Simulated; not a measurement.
# Na4Mg2Sn, r2SCAN: a self-consistent calculation at fixed positions

Program: an electronic-structure code (development build), plane waves with its own PAW datasets. The cell is a crystal's, with a point defect. It was generated, and needn't be a real material.

## Input

Lengths are in Å, energies in eV and positions fractional. Keys for the starting density, mixing and convergence are left out.

```yaml
crystal:
  lattice:
    - [5.273337, -0.003824, 0.086322]
    - [-2.63998, 4.38234, 0.009518]
    - [0.172606, 0.121629, 10.362288]
  atoms:
    - { symbol: Na, position: [0.329272, 0.65951, 0.577109] }
    - { symbol: Na, position: [0.6648, 0.316749, 0.081025] }
    - { symbol: Na, position: [0.346791, 0.664438, 0.918758] }
    - { symbol: Na, position: [0.663052, 0.334119, 0.417219] }
    - { symbol: Mg, position: [0.009907, 0.012153, 0.250653] }
    - { symbol: Mg, position: [0.011496, 0.003843, 0.75051] }
    - { symbol: Sn, position: [0.346924, 0.662665, 0.246598] }
kpoints:
  mp_grid: { grid: [4, 4, 2], shift: [0.5, 0.5, 0.5] }
magnetization:
  spin_polarized: false
scf:
  occupations: { method: gaussian, width: 0.0777 }
  lower_state_search: "off"
hamiltonian:
  pseudopotentials: { kind: paw }
  xc: r2scan
basis:
  ecutwfc: 500
```

## Result

- Free energy: -15845.7167 eV per cell, -2263.6738 eV per atom (its zero depends on the PAW datasets)
- Energy extrapolated to zero smearing: -15845.7095 eV per cell
- Valence electrons: 70
- k-points at the start of the run: 16
- Spin: not polarised

Electrons near each atom are the smooth valence density's integral over a sphere (radii in Å: Na 1.40, Mg 1.40, Sn 1.40). The spheres may overlap, only waves up to 11 Å⁻¹ are summed, and the values aren't ionic charges.

| Atom | Electrons |
|---|---|
| Na 1 | 8.22 |
| Na 2 | 8.20 |
| Na 3 | 8.22 |
| Na 4 | 8.20 |
| Mg 5 | 8.78 |
| Mg 6 | 8.68 |
| Sn 7 | 12.27 |

Long-wave Fourier components of the smooth valence density, as its integral over the cell times exp(-iG·r), in electrons:

| h k l | d, Å | Re | Im |
|---|---|---|---|
| 0 0 1 | 10.356 | 0.22 | -13.6 |
| 0 0 2 | 5.178 | -12.2 | -0.06 |
| 1 -1 0 | 4.521 | -2.71 | 10.4 |
| 1 0 0 | 4.512 | -5.58 | -9.92 |
| 0 1 0 | 4.380 | -4.08 | 7.74 |
| 1 0 1 | 4.199 | 3.10 | 6.36 |
| 1 -1 1 | 4.168 | -2.75 | 5.55 |
| 1 -1 -1 | 4.119 | 2.22 | -4.05 |
| 1 0 -1 | 4.077 | -4.45 | -5.56 |
| 0 1 1 | 4.069 | -3.34 | 4.83 |
| 0 1 -1 | 4.000 | 4.77 | -5.05 |
| 1 0 2 | 3.472 | -17.8 | 7.78 |
| 0 0 3 | 3.452 | -0.87 | 9.02 |
| 1 -1 2 | 3.433 | -17.9 | -6.17 |

This state isn't known to be the ground state.
